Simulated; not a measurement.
# Cr2O4H2, PBEsol: a self-consistent calculation at fixed positions

Program: an electronic-structure code (development build), plane waves with its own PAW datasets. The cell matches entry 9012128 of the Crystallography Open Database, at 1.017 times its volume per atom.

## Input

Lengths are in Å, energies in eV and positions fractional. Keys for the starting density, mixing and convergence are left out.

```yaml
crystal:
  lattice:
    - [4.90097961, 0.0, 0.0]
    - [0.0, 4.35687331, 0.0]
    - [0.0, 0.0, 2.98001284]
  atoms:
    - { symbol: Cr, position: [0.0, 0.2384, 0.0] }
    - { symbol: Cr, position: [0.5, 0.7616, 0.5] }
    - { symbol: O, position: [0.3205, 0.4816, 0.0] }
    - { symbol: O, position: [0.8205, 0.5184, 0.5] }
    - { symbol: O, position: [0.6207, 0.9925, 0.0] }
    - { symbol: O, position: [0.1207, 0.0075, 0.5] }
    - { symbol: H, position: [0.5093, 0.2044, 0.0] }
    - { symbol: H, position: [0.0093, 0.7956, 0.5] }
kpoints:
  mp_grid: { grid: [4, 4, 6], shift: [0.5, 0.0, 0.5] }
magnetization:
  spin_polarized: false
scf:
  occupations: { method: fermi_dirac }
  lower_state_search: "off"
hamiltonian:
  pseudopotentials: { kind: paw }
  xc: pbesol
basis:
  ecutwfc: 420
```

## Result

- Free energy: -8972.9927 eV per cell, -1121.6241 eV per atom (its zero depends on the PAW datasets)
- Energy extrapolated to zero smearing: -8972.8443 eV per cell
- Valence electrons: 54
- k-points at the start of the run: 18
- Spin: not polarised

Electrons near each atom are the smooth valence density's integral over a sphere (radii in Å: Cr 1.40, O 0.95, H 0.66). The spheres may overlap, only waves up to 11 Å⁻¹ are summed, and the values aren't ionic charges.

| Atom | Electrons |
|---|---|
| Cr 1 | 14.20 |
| Cr 2 | 14.20 |
| O 3 | 5.65 |
| O 4 | 5.65 |
| O 5 | 5.87 |
| O 6 | 5.87 |
| H 7 | 0.86 |
| H 8 | 0.86 |

Long-wave Fourier components of the smooth valence density, as the integral over the cell of the density times exp(-iG·r), in electrons:

| h k l | d, Å | Re | Im |
|---|---|---|---|
| 0 1 0 | 4.357 | 1.98 | 0.00 |
| 1 1 0 | 3.256 | -1.22 | -18.3 |
| 1 -1 0 | 3.256 | 1.22 | 18.3 |
| 1 0 1 | 2.546 | 6.66 | -1.66 |
| 1 0 -1 | 2.546 | 6.66 | -1.66 |
| 0 1 1 | 2.460 | 0.00 | -17.4 |
| 0 1 -1 | 2.460 | 0.00 | -17.4 |
| 2 0 0 | 2.450 | 12.5 | -1.87 |
| 1 1 1 | 2.198 | -1.24 | 10.7 |
| 1 1 -1 | 2.198 | -1.24 | 10.7 |
| 1 -1 1 | 2.198 | -1.24 | 10.7 |
| 1 -1 -1 | 2.198 | -1.24 | 10.7 |
| 0 2 0 | 2.178 | -1.63 | 0.00 |
| 2 1 0 | 2.136 | 5.72 | -11.6 |

This state isn't known to be the ground state. Spin polarisation was switched off, and a magnetic state may lie much lower.
